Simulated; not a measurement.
# Ir3Hf, a composed functional: a self-consistent calculation at fixed positions

Program: an electronic-structure code (development build), plane waves with its own PAW datasets. The cell is strained, with displaced atoms. It was generated, and needn't be a real material.

## Input

Lengths are in Å, energies in eV and positions fractional. Keys for the starting density, mixing and convergence are left out.

```yaml
crystal:
  lattice:
    - [3.757705, 0.011327, 0.017344]
    - [0.011327, 3.777758, 0.003353]
    - [0.017344, 0.003353, 3.848098]
  atoms:
    - { symbol: Ir, position: [0.046165, 0.496719, 0.430958] }
    - { symbol: Ir, position: [0.507884, 0.974123, 0.428507] }
    - { symbol: Ir, position: [0.552676, 0.438442, 0.897535] }
    - { symbol: Hf, position: [0.059202, 0.004482, 0.890099] }
kpoints:
  mp_grid: { grid: [3, 3, 3], shift: [0, 0, 0] }
magnetization:
  spin_polarized: false
scf:
  occupations: { method: fermi_dirac, width: 0.0197 }
hamiltonian:
  pseudopotentials: { kind: paw }
  xc: { preset: r2scan0, exx: 0.313 }
basis:
  ecutwfc: 500
```

## Result

The hybrid ran on the mesh above. Its free energy and density were then corrected to a 5×5×5 mesh, by adding the change that an r2SCAN run showed between the two meshes.

- Free energy: -51561.2145 eV per cell, -12890.3036 eV per atom (its zero depends on the PAW datasets)
- Valence electrons: 77
- k-points at the start of the run: 14
- Spin: not polarised

Electrons near each atom are the smooth valence density's integral over a sphere (radii in Å: Ir 1.40, Hf 1.40). The spheres may overlap, only waves up to 11 Å⁻¹ are summed, and the values aren't ionic charges.

| Atom | Electrons |
|---|---|
| Ir 1 | 16.62 |
| Ir 2 | 16.66 |
| Ir 3 | 16.65 |
| Hf 4 | 24.84 |

Long-wave Fourier components of the smooth valence density, as its integral over the cell times exp(-iG·r), in electrons:

| h k l | d, Å | Re | Im |
|---|---|---|---|
| 0 0 1 | 3.848 | 3.18 | 9.72 |
| 0 1 0 | 3.778 | 8.56 | -3.44 |
| 1 0 0 | 3.757 | 6.64 | -6.17 |
| 1 0 1 | 2.701 | 6.26 | 4.54 |
| 0 1 1 | 2.698 | 8.89 | 1.07 |
| 0 1 -1 | 2.693 | 3.13 | -9.47 |
| 1 0 -1 | 2.676 | 3.99 | -5.11 |
| 1 1 0 | 2.672 | 6.31 | -4.43 |
| 1 -1 0 | 2.656 | 4.70 | -6.64 |
| 1 1 1 | 2.203 | 30.3 | 12.8 |
| 1 -1 1 | 2.191 | 32.2 | 6.43 |
| 1 1 -1 | 2.187 | 22.9 | -21.9 |
| 1 -1 -1 | 2.181 | 18.2 | -26.4 |
| 0 0 2 | 1.924 | 10.3 | 24.5 |

This state isn't known to be the ground state.
